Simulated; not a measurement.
# Se2Cu3RhMg2O24, a composed functional: a self-consistent calculation at fixed positions

Program: an electronic-structure code (development build), plane waves with its own PAW datasets. The cell is a crystal's, with a point defect. It was generated, and needn't be a real material.

## Input

Lengths are in Å, energies in eV and positions fractional. Keys for the starting density, mixing and convergence are left out.

```yaml
crystal:
  lattice:
    - [7.842097, 4.650777, 0.015469]
    - [-2.52508, 4.496707, -0.0675]
    - [2.734353, 4.475032, 9.174187]
  atoms:
    - { symbol: Se, position: [0.998804, 0.001913, 0.996702] }
    - { symbol: Se, position: [0.495277, 0.496879, 0.997734] }
    - { symbol: Cu, position: [0.168382, 0.506763, 0.005197] }
    - { symbol: Cu, position: [0.67058, 0.011547, 0.995809] }
    - { symbol: Cu, position: [0.331559, 0.99382, 0.999877] }
    - { symbol: Rh, position: [0.836823, 0.500143, 0.000493] }
    - { symbol: Mg, position: [0.259622, 0.255104, 0.490865] }
    - { symbol: Mg, position: [0.746104, 0.758149, 0.500993] }
    - { symbol: O, position: [0.094817, 0.792374, 0.111631] }
    - { symbol: O, position: [0.6159, 0.286487, 0.099874] }
    - { symbol: O, position: [0.454437, 0.756563, 0.100634] }
    - { symbol: O, position: [0.949041, 0.240462, 0.103026] }
    - { symbol: O, position: [0.305748, 0.295437, 0.097556] }
    - { symbol: O, position: [0.79311, 0.793435, 0.106642] }
    - { symbol: O, position: [0.048204, 0.74767, 0.898331] }
    - { symbol: O, position: [0.555539, 0.249058, 0.898301] }
    - { symbol: O, position: [0.39694, 0.701668, 0.894882] }
    - { symbol: O, position: [0.899575, 0.210478, 0.892707] }
    - { symbol: O, position: [0.200569, 0.217495, 0.902961] }
    - { symbol: O, position: [0.706387, 0.71687, 0.891788] }
    - { symbol: O, position: [0.466179, 0.162679, 0.379346] }
    - { symbol: O, position: [0.967003, 0.659341, 0.370521] }
    - { symbol: O, position: [0.310046, 0.622472, 0.376444] }
    - { symbol: O, position: [0.811209, 0.108764, 0.374453] }
    - { symbol: O, position: [0.166241, 0.162999, 0.373411] }
    - { symbol: O, position: [0.661974, 0.656886, 0.377845] }
    - { symbol: O, position: [0.190152, 0.887302, 0.619914] }
    - { symbol: O, position: [0.691773, 0.376042, 0.628341] }
    - { symbol: O, position: [0.031381, 0.335906, 0.625881] }
    - { symbol: O, position: [0.528952, 0.845073, 0.624724] }
    - { symbol: O, position: [0.339695, 0.332362, 0.622629] }
    - { symbol: O, position: [0.847395, 0.835502, 0.626424] }
kpoints:
  mp_grid: { grid: [3, 4, 2], shift: [0.5, 0.5, 0.0] }
magnetization:
  spin_polarized: false
scf:
  occupations: { method: fermi_dirac }
  lower_state_search: "off"
hamiltonian:
  pseudopotentials: { kind: paw }
  xc: { exchange: { rpw86: 0.22, pbe: 0.78 }, correlation: pbe }
basis:
  ecutwfc: 420
```

## Result

- Free energy: -54683.0748 eV per cell, -1708.8461 eV per atom (its zero depends on the PAW datasets)
- Energy extrapolated to zero smearing: -54682.2519 eV per cell
- Valence electrons: 270
- k-points at the start of the run: 12
- Spin: not polarised

Electrons near each atom are the smooth valence density's integral over a sphere (radii in Å: Se 1.40, Cu 1.40, Rh 1.40, Mg 1.40, O 0.95). The spheres may overlap, only waves up to 11 Å⁻¹ are summed, and the values aren't ionic charges.

| Atom | Electrons |
|---|---|
| Se 1 | 16.91 |
| Se 2 | 16.87 |
| Cu 3 | 18.91 |
| Cu 4 | 19.07 |
| Cu 5 | 18.80 |
| Rh 6 | 16.57 |
| Mg 7 | 10.58 |
| Mg 8 | 10.30 |
| O 9 | 5.54 |
| O 10 | 5.57 |
| O 11 | 5.57 |
| O 12 | 5.66 |
| O 13 | 5.66 |
| O 14 | 5.59 |
| O 15 | 5.66 |
| O 16 | 5.65 |
| O 17 | 5.60 |
| O 18 | 5.63 |
| O 19 | 5.57 |
| O 20 | 5.53 |
| O 21 | 5.21 |
| O 22 | 5.15 |
| O 23 | 5.17 |
| O 24 | 5.19 |
| O 25 | 5.18 |
| O 26 | 5.17 |
| O 27 | 5.16 |
| O 28 | 5.15 |
| O 29 | 5.15 |
| O 30 | 5.18 |
| O 31 | 5.17 |
| O 32 | 5.15 |

Long-wave Fourier components of the smooth valence density, as its integral over the cell times exp(-iG·r), in electrons:

| h k l | d, Å | Re | Im |
|---|---|---|---|
| 0 0 1 | 9.198 | 87.6 | -0.08 |
| 1 0 1 | 8.180 | -1.11 | -2.17 |
| 1 0 0 | 8.155 | -0.82 | -1.76 |
| 1 0 2 | 5.097 | -3.28 | -5.44 |
| 1 0 -1 | 5.079 | 1.45 | -1.26 |
| 0 1 0 | 4.998 | 4.03 | -0.73 |
| 0 1 1 | 4.929 | 2.71 | -0.05 |
| 0 0 2 | 4.599 | 122 | 1.55 |
| 2 0 1 | 4.557 | 21.9 | -0.79 |
| 1 1 1 | 4.533 | 27.1 | 4.69 |
| 1 -1 0 | 4.442 | 21.2 | 3.20 |
| 1 1 0 | 4.101 | -19.0 | 6.09 |
| 2 0 2 | 4.090 | -21.6 | -1.54 |
| 2 0 0 | 4.077 | -22.2 | 0.17 |

This state isn't known to be the ground state.
